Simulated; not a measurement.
# Ni5CeSi2Zn2P4, r2SCAN: a self-consistent calculation at fixed positions

Program: an electronic-structure code (development build), plane waves with its own PAW datasets. The cell is a stack of two films. It was generated, and needn't be a real material.

## Input

Lengths are in Å, energies in eV and positions fractional. Keys for the starting density, mixing and convergence are left out.

```yaml
crystal:
  lattice:
    - [5.299547, 0.045633, -0.074424]
    - [-2.694953, -5.241387, -0.069314]
    - [-0.142043, 0.205352, 10.104119]
  atoms:
    - { symbol: Ni, position: [0.719889, 0.15566, 0.241918] }
    - { symbol: Ni, position: [0.062044, 0.805774, 0.267026] }
    - { symbol: Ni, position: [0.834568, 0.441667, 0.100268] }
    - { symbol: Ni, position: [0.345475, 0.905301, 0.07316] }
    - { symbol: Ni, position: [0.902496, 0.97439, 0.090156] }
    - { symbol: Ce, position: [0.391346, 0.470456, 0.232303] }
    - { symbol: Si, position: [0.155443, 0.469786, 0.719787] }
    - { symbol: Si, position: [0.490624, 0.107371, 0.874745] }
    - { symbol: Zn, position: [0.499853, 0.236816, 0.406143] }
    - { symbol: Zn, position: [0.776935, 0.850085, 0.568875] }
    - { symbol: P, position: [0.788156, 0.224637, 0.647747] }
    - { symbol: P, position: [0.38404, 0.554593, 0.498035] }
    - { symbol: P, position: [0.348608, 0.376819, 0.91929] }
    - { symbol: P, position: [0.029924, 0.732434, 0.785709] }
kpoints:
  mp_grid: { grid: [4, 4, 2], shift: [0.0, 0.0, 0.5] }
magnetization:
  spin_polarized: false
scf:
  occupations: { method: fermi_dirac }
  lower_state_search: standard
hamiltonian:
  pseudopotentials: { kind: paw }
  xc: r2scan
basis:
  ecutwfc: 500
```

## Result

- Free energy: -46774.9901 eV per cell, -3341.0707 eV per atom (its zero depends on the PAW datasets)
- Energy extrapolated to zero smearing: -46774.7673 eV per cell
- Valence electrons: 154
- k-points at the start of the run: 16
- Spin: not polarised

Electrons near each atom are the smooth valence density's integral over a sphere (radii in Å: Ni 1.38, Ce 1.40, Si 1.40, Zn 1.40, P 1.39). The spheres may overlap, only waves up to 11 Å⁻¹ are summed, and the values aren't ionic charges.

| Atom | Electrons |
|---|---|
| Ni 1 | 17.81 |
| Ni 2 | 17.35 |
| Ni 3 | 17.55 |
| Ni 4 | 17.50 |
| Ni 5 | 17.35 |
| Ce 6 | 9.39 |
| Si 7 | 4.06 |
| Si 8 | 3.37 |
| Zn 9 | 11.50 |
| Zn 10 | 11.42 |
| P 11 | 4.83 |
| P 12 | 4.71 |
| P 13 | 4.54 |
| P 14 | 4.53 |

Long-wave Fourier components of the smooth valence density, as its integral over the cell times exp(-iG·r), in electrons:

| h k l | d, Å | Re | Im |
|---|---|---|---|
| 0 0 1 | 10.095 | 24.3 | -58.4 |
| 0 1 0 | 5.215 | 21.4 | 0.73 |
| 0 0 2 | 5.047 | -8.90 | -38.4 |
| 1 -1 0 | 4.758 | -15.0 | -18.2 |
| 0 1 -1 | 4.713 | 13.4 | 14.9 |
| 1 0 0 | 4.689 | 7.95 | 20.0 |
| 0 1 1 | 4.557 | 3.47 | -9.45 |
| 1 0 -1 | 4.325 | 3.95 | 1.88 |
| 1 -1 -1 | 4.316 | 0.60 | -20.9 |
| 1 -1 1 | 4.292 | -33.7 | 9.58 |
| 1 0 1 | 4.183 | 21.8 | -7.69 |
| 0 1 -2 | 3.704 | -8.38 | 16.3 |
| 0 1 2 | 3.554 | 16.2 | -7.84 |
| 1 0 -2 | 3.513 | -34.6 | 18.3 |

This state isn't known to be the ground state.
